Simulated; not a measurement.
# PCI4, B3LYP: a self-consistent calculation at fixed positions

Program: an electronic-structure code (development build), plane waves with its own PAW datasets. The system is an isolated atom, molecule or cluster in a periodic box.

## Input

Lengths are in Å, energies in eV and positions fractional. Keys for the starting density, mixing and convergence are left out.

```yaml
crystal:
  lattice:
    - [12.839558, 0.0, 0.0]
    - [0.0, 11.93698, 0.0]
    - [0.0, 0.0, 12.999753]
  atoms:
    - { symbol: P, position: [0.465138598, 0.550662469, 0.550982603] }
    - { symbol: C, position: [0.496323403, 0.503257725, 0.422228997], spin: 1.0 }
    - { symbol: I, position: [0.628106229, 0.627714751, 0.608759954] }
    - { symbol: I, position: [0.474819473, 0.372285249, 0.643494265] }
    - { symbol: I, position: [0.632409598, 0.404514364, 0.407011912] }
    - { symbol: I, position: [0.367590402, 0.414981824, 0.356505735] }
kpoints:
  mp_grid: { grid: [1, 1, 1], shift: [0, 0, 0] }
magnetization:
  spin_polarized: true
scf:
  occupations: { method: fermi_dirac, width: 0.0267 }
hamiltonian:
  pseudopotentials: { kind: paw }
  xc: b3lyp
basis:
  ecutwfc: 420
```

## Result

- Free energy: -31122.9886 eV per cell, -5187.1648 eV per atom (its zero depends on the PAW datasets)
- Valence electrons: 77
- k-points at the start of the run: 1
- Spin: collinear
- Total spin moment of the cell: about 1.0 μB

Electrons near each atom are the smooth valence density's integral over a sphere (radii in Å: P 1.39, C 1.06, I 1.40). The spheres may overlap, only waves up to 11 Å⁻¹ are summed, and the values aren't ionic charges. The spin moments are the program's own, from other spheres that don't overlap.

| Atom | Electrons | Spin moment, μB |
|---|---|---|
| P 1 | 4.80 | 0.00 |
| C 2 | 3.75 | 0.39 |
| I 3 | 15.13 | 0.00 |
| I 4 | 15.11 | 0.05 |
| I 5 | 15.12 | 0.03 |
| I 6 | 15.09 | 0.03 |

Long-wave Fourier components of the smooth valence density, as its integral over the cell times exp(-iG·r), in electrons:

| h k l | d, Å | Re | Im |
|---|---|---|---|
| 0 0 1 | 13.000 | -54.7 | 1.03 |
| 1 0 0 | 12.840 | -58.2 | 8.15 |
| 0 1 0 | 11.937 | -58.5 | -16.0 |
| 1 0 1 | 9.135 | 33.5 | -13.4 |
| 1 0 -1 | 9.135 | 48.9 | -4.26 |
| 0 1 1 | 8.793 | 32.0 | 12.0 |
| 0 1 -1 | 8.793 | 51.7 | 6.59 |
| 1 1 0 | 8.742 | 35.1 | 8.56 |
| 1 -1 0 | 8.742 | 53.2 | -18.2 |
| 1 1 1 | 7.255 | -16.6 | -6.42 |
| 1 1 -1 | 7.255 | -36.1 | 2.59 |
| 1 -1 1 | 7.255 | -35.1 | 19.6 |
| 1 -1 -1 | 7.255 | -38.5 | 7.38 |
| 0 0 2 | 6.500 | 7.10 | -0.43 |

This state isn't known to be the ground state.
